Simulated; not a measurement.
# Co4Rh4As4, LDA: a self-consistent calculation at fixed positions

Program: an electronic-structure code (development build), plane waves with its own PAW datasets. The cell is strained, with displaced atoms. It was generated, and needn't be a real material.

## Input

Lengths are in Å, energies in eV and positions fractional. Keys for the starting density, mixing and convergence are left out.

```yaml
crystal:
  lattice:
    - [5.79459, -0.004463, 0.013965]
    - [-0.002825, 3.673418, -0.00917]
    - [0.016587, -0.017207, 6.926301]
  atoms:
    - { symbol: Co, position: [0.867106, 0.244123, 0.062073] }
    - { symbol: Co, position: [0.637517, 0.754431, 0.565605] }
    - { symbol: Co, position: [0.344224, 0.276635, 0.446262] }
    - { symbol: Co, position: [0.130178, 0.736716, 0.943517] }
    - { symbol: Rh, position: [0.966014, 0.243437, 0.668309] }
    - { symbol: Rh, position: [0.548348, 0.759928, 0.190253] }
    - { symbol: Rh, position: [0.463827, 0.277382, 0.82038] }
    - { symbol: Rh, position: [0.02383, 0.761327, 0.31227] }
    - { symbol: As, position: [0.258027, 0.256432, 0.11691] }
    - { symbol: As, position: [0.268443, 0.741958, 0.614567] }
    - { symbol: As, position: [0.748832, 0.245313, 0.376866] }
    - { symbol: As, position: [0.746679, 0.713256, 0.877687] }
kpoints:
  mp_grid: { grid: [3, 5, 3], shift: [0.5, 0.0, 0.5] }
magnetization:
  spin_polarized: false
scf:
  occupations: { method: fermi_dirac, width: 0.028 }
  lower_state_search: "off"
hamiltonian:
  pseudopotentials: { kind: paw }
  xc: lda
basis:
  ecutwfc: 420
```

## Result

- Free energy: -64463.9219 eV per cell, -5371.9935 eV per atom (its zero depends on the PAW datasets)
- Energy extrapolated to zero smearing: -64463.9047 eV per cell
- Valence electrons: 196
- k-points at the start of the run: 23
- Spin: not polarised

Electrons near each atom are the smooth valence density's integral over a sphere (radii in Å: Co 1.39, Rh 1.40, As 1.40). The spheres may overlap, only waves up to 11 Å⁻¹ are summed, and the values aren't ionic charges.

| Atom | Electrons |
|---|---|
| Co 1 | 17.39 |
| Co 2 | 17.50 |
| Co 3 | 17.46 |
| Co 4 | 17.32 |
| Rh 5 | 16.50 |
| Rh 6 | 16.56 |
| Rh 7 | 16.62 |
| Rh 8 | 16.55 |
| As 9 | 14.82 |
| As 10 | 15.05 |
| As 11 | 14.93 |
| As 12 | 14.91 |

Long-wave Fourier components of the smooth valence density, as its integral over the cell times exp(-iG·r), in electrons:

| h k l | d, Å | Re | Im |
|---|---|---|---|
| 0 0 1 | 6.926 | -1.25 | -0.85 |
| 1 0 0 | 5.795 | 0.30 | 1.24 |
| 1 0 1 | 4.455 | 14.8 | -1.83 |
| 1 0 -1 | 4.434 | 12.0 | 3.71 |
| 0 1 0 | 3.673 | -5.84 | -0.01 |
| 0 0 2 | 3.463 | 11.9 | -2.77 |
| 0 1 -1 | 3.252 | 4.56 | 4.58 |
| 0 1 1 | 3.239 | -8.26 | -4.32 |
| 1 -1 0 | 3.105 | 6.10 | 4.47 |
| 1 1 0 | 3.100 | 0.10 | 0.95 |
| 1 0 2 | 2.979 | -4.00 | -4.55 |
| 1 0 -2 | 2.966 | 8.86 | -4.67 |
| 2 0 0 | 2.897 | -10.1 | 1.77 |
| 1 -1 1 | 2.840 | -3.34 | -5.31 |

This state isn't known to be the ground state.
